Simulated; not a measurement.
# Rb3Au3As2Ge, PBEsol: a self-consistent calculation at fixed positions

Program: an electronic-structure code (development build), plane waves with its own PAW datasets. The cell is a crystal's, with a point defect. It was generated, and needn't be a real material.

## Input

Lengths are in Å, energies in eV and positions fractional. Keys for the starting density, mixing and convergence are left out.

```yaml
crystal:
  lattice:
    - [3.289213, 5.755616, -0.16968]
    - [-3.335272, 5.782209, -0.104178]
    - [-3.393422, 1.758838, 7.093875]
  atoms:
    - { symbol: Rb, position: [0.508267, 0.999794, 0.504642] }
    - { symbol: Rb, position: [0.061862, 0.838371, 0.256144] }
    - { symbol: Rb, position: [0.919186, 0.156832, 0.756557] }
    - { symbol: Au, position: [0.497756, 0.502428, 0.997618] }
    - { symbol: Au, position: [0.993851, 0.499742, 0.001623] }
    - { symbol: Au, position: [0.518975, 0.977056, 0.990287] }
    - { symbol: As, position: [0.236581, 0.518504, 0.73995] }
    - { symbol: As, position: [0.742325, 0.492296, 0.263222] }
    - { symbol: Ge, position: [0.376954, 0.257817, 0.102416] }
kpoints:
  mp_grid: { grid: [4, 4, 3], shift: [0.0, 0.0, 0.0] }
magnetization:
  spin_polarized: false
scf:
  occupations: { method: fermi_dirac }
  lower_state_search: "off"
hamiltonian:
  pseudopotentials: { kind: paw }
  xc: pbesol
basis:
  ecutwfc: 420
```

## Result

- Free energy: -62550.4656 eV per cell, -6950.0517 eV per atom (its zero depends on the PAW datasets)
- Energy extrapolated to zero smearing: -62550.4114 eV per cell
- Valence electrons: 128
- k-points at the start of the run: 26
- Spin: not polarised

Electrons near each atom are the smooth valence density's integral over a sphere (radii in Å: Rb 1.40, Au 1.40, As 1.40, Ge 1.40). The spheres may overlap, only waves up to 11 Å⁻¹ are summed, and the values aren't ionic charges.

| Atom | Electrons |
|---|---|
| Rb 1 | 7.47 |
| Rb 2 | 7.46 |
| Rb 3 | 7.45 |
| Au 4 | 18.17 |
| Au 5 | 18.09 |
| Au 6 | 17.99 |
| As 7 | 14.00 |
| As 8 | 13.93 |
| Ge 9 | 14.63 |

Long-wave Fourier components of the smooth valence density, as its integral over the cell times exp(-iG·r), in electrons:

| h k l | d, Å | Re | Im |
|---|---|---|---|
| 0 0 1 | 7.099 | 52.8 | -6.41 |
| 1 1 0 | 5.633 | -18.1 | 9.47 |
| 0 1 1 | 5.555 | -20.2 | -6.12 |
| 1 0 0 | 5.468 | -19.1 | -5.15 |
| 1 0 -1 | 5.130 | -31.0 | -9.81 |
| 0 1 0 | 5.083 | -28.6 | -8.56 |
| 1 1 1 | 4.968 | -29.0 | 9.48 |
| 1 1 -1 | 4.010 | -2.18 | 2.03 |
| 0 1 2 | 3.899 | -2.57 | 0.02 |
| 1 0 1 | 3.819 | -1.17 | 0.15 |
| 0 0 2 | 3.550 | 15.4 | -7.57 |
| 1 0 -2 | 3.487 | -18.5 | -6.19 |
| 0 1 -1 | 3.437 | -16.5 | -8.05 |
| 1 1 2 | 3.348 | -17.8 | 7.57 |

This state isn't known to be the ground state.
